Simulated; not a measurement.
# Cu2Ni4Se8, a composed functional: a self-consistent calculation at fixed positions

Program: an electronic-structure code (development build), plane waves with its own PAW datasets. The cell is a known structure type with other elements put in, at an estimated volume. It was generated, and needn't be a real material.

## Input

Lengths are in Å, energies in eV and positions fractional. Keys for the starting density, mixing and convergence are left out.

```yaml
crystal:
  lattice:
    - [0.0, 5.209895, 5.209895]
    - [5.209895, 0.0, 5.209895]
    - [5.209895, 5.209895, 0.0]
  atoms:
    - { symbol: Cu, position: [0.0, 0.0, 0.0] }
    - { symbol: Cu, position: [0.25, 0.25, 0.25] }
    - { symbol: Ni, position: [0.625, 0.625, 0.625] }
    - { symbol: Ni, position: [0.125, 0.625, 0.625] }
    - { symbol: Ni, position: [0.625, 0.625, 0.125] }
    - { symbol: Ni, position: [0.625, 0.125, 0.625] }
    - { symbol: Se, position: [0.384, 0.384, 0.384] }
    - { symbol: Se, position: [0.402, 0.866, 0.866] }
    - { symbol: Se, position: [0.384, 0.384, 0.848] }
    - { symbol: Se, position: [0.866, 0.402, 0.866] }
    - { symbol: Se, position: [0.848, 0.384, 0.384] }
    - { symbol: Se, position: [0.866, 0.866, 0.866] }
    - { symbol: Se, position: [0.384, 0.848, 0.384] }
    - { symbol: Se, position: [0.866, 0.866, 0.402] }
kpoints:
  mp_grid: { grid: [3, 3, 3], shift: [0.0, 0.0, 0.0] }
magnetization:
  spin_polarized: false
scf:
  occupations: { method: cold, width: 0.0537 }
  lower_state_search: "off"
hamiltonian:
  pseudopotentials: { kind: paw }
  xc: { exchange: r2scan, correlation: pbe }
basis:
  ecutwfc: 500
```

## Result

- Free energy: -80464.5144 eV per cell, -5747.4653 eV per atom (its zero depends on the PAW datasets)
- Energy extrapolated to zero smearing: -80464.5118 eV per cell
- Valence electrons: 238
- k-points at the start of the run: 4
- Spin: not polarised

Electrons near each atom are the smooth valence density's integral over a sphere (radii in Å: Cu 1.40, Ni 1.38, Se 1.40). The spheres may overlap, only waves up to 11 Å⁻¹ are summed, and the values aren't ionic charges.

| Atom | Electrons |
|---|---|
| Cu 1 | 18.61 |
| Cu 2 | 18.61 |
| Ni 3 | 17.53 |
| Ni 4 | 17.53 |
| Ni 5 | 17.53 |
| Ni 6 | 17.53 |
| Se 7 | 15.02 |
| Se 8 | 15.02 |
| Se 9 | 15.02 |
| Se 10 | 15.02 |
| Se 11 | 15.02 |
| Se 12 | 15.02 |
| Se 13 | 15.02 |
| Se 14 | 15.02 |

Long-wave Fourier components of the smooth valence density, as its integral over the cell times exp(-iG·r), in electrons:

| h k l | d, Å | Re | Im |
|---|---|---|---|
| 0 0 1 | 6.016 | -12.7 | 12.7 |
| 0 1 0 | 6.016 | -12.7 | 12.7 |
| 1 0 0 | 6.016 | -12.7 | 12.7 |
| 1 1 1 | 6.016 | -12.7 | -12.7 |
| 0 1 -1 | 3.684 | 32.7 | 0.00 |
| 1 0 -1 | 3.684 | 32.7 | 0.00 |
| 1 1 2 | 3.684 | 32.7 | 0.00 |
| 1 2 1 | 3.684 | 32.7 | 0.00 |
| 1 -1 0 | 3.684 | 32.7 | 0.00 |
| 2 1 1 | 3.684 | 32.7 | 0.00 |
| 0 1 2 | 3.142 | 32.6 | 32.6 |
| 0 2 1 | 3.142 | 32.6 | 32.6 |
| 1 0 2 | 3.142 | 32.6 | 32.6 |
| 1 1 -1 | 3.142 | 32.6 | -32.6 |

This state isn't known to be the ground state.
